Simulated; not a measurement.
# S6Tl4Sn2, revPBE: a self-consistent calculation at fixed positions

Program: an electronic-structure code (development build), plane waves with its own PAW datasets. The cell is strained, with displaced atoms. It was generated, and needn't be a real material.

## Input

Lengths are in Å, energies in eV and positions fractional. Keys for the starting density, mixing and convergence are left out.

```yaml
crystal:
  lattice:
    - [-0.000275, 3.814718, -0.000679]
    - [11.463424, -1.908184, -0.002095]
    - [0.519095, 0.001268, -7.332085]
  atoms:
    - { symbol: S, position: [0.140139, 0.173576, 0.954138] }
    - { symbol: S, position: [0.882218, 0.809494, 0.03765] }
    - { symbol: Tl, position: [0.523722, 0.001439, 0.755078] }
    - { symbol: Tl, position: [0.44543, 0.98005, 0.239779] }
    - { symbol: Tl, position: [0.368814, 0.648697, 0.802539] }
    - { symbol: Tl, position: [0.568508, 0.315562, 0.230975] }
    - { symbol: Sn, position: [0.159154, 0.28426, 0.714805] }
    - { symbol: Sn, position: [0.925049, 0.7119, 0.269124] }
    - { symbol: S, position: [0.124051, 0.172308, 0.491728] }
    - { symbol: S, position: [0.977433, 0.836438, 0.494505] }
    - { symbol: S, position: [0.662511, 0.422153, 0.699545] }
    - { symbol: S, position: [0.279166, 0.553321, 0.277997] }
kpoints:
  mp_grid: { grid: [5, 2, 3], shift: [0.5, 0.5, 0.0] }
magnetization:
  spin_polarized: false
scf:
  occupations: { method: fermi_dirac, width: 0.0185 }
  lower_state_search: "off"
hamiltonian:
  pseudopotentials: { kind: paw }
  xc: revpbe
basis:
  ecutwfc: 420
```

## Result

- Free energy: -63308.0343 eV per cell, -5275.6695 eV per atom (its zero depends on the PAW datasets)
- Energy extrapolated to zero smearing: -63308.0343 eV per cell
- Valence electrons: 116
- k-points at the start of the run: 15
- Spin: not polarised

Electrons near each atom are the smooth valence density's integral over a sphere (radii in Å: S 1.32, Tl 1.40, Sn 1.40). The spheres may overlap, only waves up to 11 Å⁻¹ are summed, and the values aren't ionic charges.

| Atom | Electrons |
|---|---|
| S 1 | 5.57 |
| S 2 | 5.71 |
| Tl 3 | 11.16 |
| Tl 4 | 11.20 |
| Tl 5 | 11.13 |
| Tl 6 | 11.18 |
| Sn 7 | 12.88 |
| Sn 8 | 12.80 |
| S 9 | 5.51 |
| S 10 | 5.39 |
| S 11 | 5.38 |
| S 12 | 5.23 |

Long-wave Fourier components of the smooth valence density, as its integral over the cell times exp(-iG·r), in electrons:

| h k l | d, Å | Re | Im |
|---|---|---|---|
| 0 1 0 | 11.434 | 6.19 | -0.76 |
| 0 0 1 | 7.332 | -0.99 | -1.16 |
| 0 1 1 | 6.381 | 12.9 | 2.88 |
| 0 1 -1 | 5.983 | -11.5 | 4.50 |
| 0 2 0 | 5.717 | -15.1 | 0.19 |
| 0 2 1 | 4.672 | 4.79 | -0.60 |
| 0 2 -1 | 4.361 | -4.46 | -6.83 |
| 0 3 0 | 3.812 | 27.9 | 7.90 |
| 1 -1 0 | 3.763 | 2.73 | -5.96 |
| 1 0 0 | 3.763 | -7.53 | -10.7 |
| 0 0 2 | 3.666 | -41.4 | 0.82 |
| 0 1 2 | 3.565 | -3.69 | -0.11 |
| 0 3 1 | 3.484 | -1.87 | 0.57 |
| 0 1 -2 | 3.421 | 14.9 | 2.05 |

This state isn't known to be the ground state.
